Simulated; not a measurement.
# Tl8Rb2Au2, LDA: a self-consistent calculation at fixed positions

Program: an electronic-structure code (development build), plane waves with its own PAW datasets. The cell is a known structure type with other elements put in, at an estimated volume, with no exact symmetry. It was generated, and needn't be a real material.

## Input

Lengths are in Å, energies in eV and positions fractional. Keys for the starting density, mixing and convergence are left out.

```yaml
crystal:
  lattice:
    - [-0.11447552, 6.11048708, 0.06071336]
    - [1.43676045, -3.01849854, 6.26766954]
    - [9.88612116, -0.18930572, 0.02630181]
  atoms:
    - { symbol: Tl, position: [0.326174, 0.043109, 0.141136] }
    - { symbol: Tl, position: [0.780819, 0.965802, 0.354483] }
    - { symbol: Tl, position: [0.710826, 0.964687, 0.855846] }
    - { symbol: Tl, position: [0.204187, 0.032761, 0.646797] }
    - { symbol: Rb, position: [0.71853, 0.499634, 0.74522] }
    - { symbol: Rb, position: [0.276108, 0.511983, 0.244402] }
    - { symbol: Tl, position: [0.165709, 0.366129, 0.941352] }
    - { symbol: Tl, position: [0.289927, 0.615564, 0.570561] }
    - { symbol: Tl, position: [0.826546, 0.630324, 0.069488] }
    - { symbol: Tl, position: [0.691546, 0.373503, 0.43418] }
    - { symbol: Au, position: [0.996326, 0.010831, 0.998074] }
    - { symbol: Au, position: [0.517734, 0.016348, 0.503462] }
kpoints:
  mp_grid: { grid: [3, 3, 2], shift: [0.0, 0.5, 0.0] }
magnetization:
  spin_polarized: false
scf:
  occupations: { method: fermi_dirac }
  lower_state_search: "off"
hamiltonian:
  pseudopotentials: { kind: paw }
  xc: lda
basis:
  ecutwfc: 420
```

## Result

- Free energy: -121234.3954 eV per cell, -10102.8663 eV per atom (its zero depends on the PAW datasets)
- Energy extrapolated to zero smearing: -121234.2966 eV per cell
- Valence electrons: 160
- k-points at the start of the run: 10
- Spin: not polarised

Electrons near each atom are the smooth valence density's integral over a sphere (radii in Å: Tl 1.40, Rb 1.40, Au 1.40). The spheres may overlap, only waves up to 11 Å⁻¹ are summed, and the values aren't ionic charges.

| Atom | Electrons |
|---|---|
| Tl 1 | 11.44 |
| Tl 2 | 11.40 |
| Tl 3 | 11.73 |
| Tl 4 | 11.35 |
| Rb 5 | 7.48 |
| Rb 6 | 7.49 |
| Tl 7 | 11.63 |
| Tl 8 | 11.35 |
| Tl 9 | 11.45 |
| Tl 10 | 11.58 |
| Au 11 | 18.93 |
| Au 12 | 18.48 |

Long-wave Fourier components of the smooth valence density, as its integral over the cell times exp(-iG·r), in electrons:

| h k l | d, Å | Re | Im |
|---|---|---|---|
| 0 0 1 | 9.645 | 0.69 | 0.38 |
| 0 1 0 | 6.293 | 31.3 | -3.48 |
| 0 1 1 | 5.888 | 1.18 | 1.31 |
| 1 0 0 | 5.538 | -0.94 | 3.14 |
| 1 -1 0 | 5.451 | 6.03 | 2.22 |
| 1 -1 -1 | 5.036 | 42.2 | 0.08 |
| 1 0 1 | 4.928 | 41.6 | 0.83 |
| 0 0 2 | 4.823 | 35.6 | -2.49 |
| 0 1 -1 | 4.814 | 0.86 | -0.50 |
| 1 0 -1 | 4.686 | 34.5 | -3.64 |
| 1 -1 1 | 4.500 | 33.3 | 3.84 |
| 0 1 2 | 4.306 | 26.1 | -2.49 |
| 1 -1 -2 | 3.872 | 27.3 | -0.41 |
| 1 0 2 | 3.746 | -27.9 | 2.47 |

This state isn't known to be the ground state.
